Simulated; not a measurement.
# LuBi2O4Br, PBE: a self-consistent calculation at fixed positions

Program: an electronic-structure code (development build), plane waves with its own PAW datasets. The cell matches entry 1526531 of the Crystallography Open Database, at 0.982 times its volume per atom.

## Input

Lengths are in Å, energies in eV and positions fractional. Keys for the starting density, mixing and convergence are left out.

```yaml
crystal:
  lattice:
    - [3.817818, 0.0, 0.0]
    - [0.0, 3.817818, 0.0]
    - [0.0, 0.0, 9.065429]
  atoms:
    - { symbol: Lu, position: [0.0, 0.0, 0.0] }
    - { symbol: Bi, position: [0.5, 0.5, 0.7293] }
    - { symbol: Bi, position: [0.5, 0.5, 0.2707] }
    - { symbol: O, position: [0.5, 0.0, 0.854] }
    - { symbol: O, position: [0.0, 0.5, 0.854] }
    - { symbol: O, position: [0.5, 0.0, 0.146] }
    - { symbol: O, position: [0.0, 0.5, 0.146] }
    - { symbol: Br, position: [0.0, 0.0, 0.5] }
kpoints:
  mp_grid: { grid: [5, 5, 2], shift: [0.5, 0.5, 0.0] }
magnetization:
  spin_polarized: false
scf:
  occupations: { method: fermi_dirac, width: 0.055 }
  lower_state_search: "off"
hamiltonian:
  pseudopotentials: { kind: paw }
  xc: pbe
basis:
  ecutwfc: 420
```

## Result

- Free energy: -44583.9602 eV per cell, -5572.9950 eV per atom (its zero depends on the PAW datasets)
- Energy extrapolated to zero smearing: -44583.9602 eV per cell
- Valence electrons: 86
- k-points at the start of the run: 12
- Spin: not polarised

Electrons near each atom are the smooth valence density's integral over a sphere (radii in Å: Lu 1.40, Bi 1.40, O 0.95, Br 1.40). The spheres may overlap, only waves up to 11 Å⁻¹ are summed, and the values aren't ionic charges.

| Atom | Electrons |
|---|---|
| Lu 1 | 23.01 |
| Bi 2 | 12.78 |
| Bi 3 | 12.78 |
| O 4 | 5.72 |
| O 5 | 5.72 |
| O 6 | 5.72 |
| O 7 | 5.72 |
| Br 8 | 6.09 |

Long-wave Fourier components of the smooth valence density, as its integral over the cell times exp(-iG·r), in electrons:

| h k l | d, Å | Re | Im |
|---|---|---|---|
| 0 0 1 | 9.065 | 28.0 | 0.00 |
| 0 0 2 | 4.533 | -1.05 | 0.00 |
| 0 1 0 | 3.818 | 4.19 | 0.00 |
| 1 0 0 | 3.818 | 4.19 | 0.00 |
| 0 1 1 | 3.518 | 17.5 | 0.00 |
| 0 1 -1 | 3.518 | 17.5 | 0.00 |
| 1 0 1 | 3.518 | 17.5 | 0.00 |
| 1 0 -1 | 3.518 | 17.5 | 0.00 |
| 0 0 3 | 3.022 | 3.61 | 0.00 |
| 0 1 2 | 2.920 | 34.4 | 0.00 |
| 0 1 -2 | 2.920 | 34.4 | 0.00 |
| 1 0 2 | 2.920 | 34.4 | 0.00 |
| 1 0 -2 | 2.920 | 34.4 | 0.00 |
| 1 1 0 | 2.700 | 15.5 | 0.00 |

This state isn't known to be the ground state.
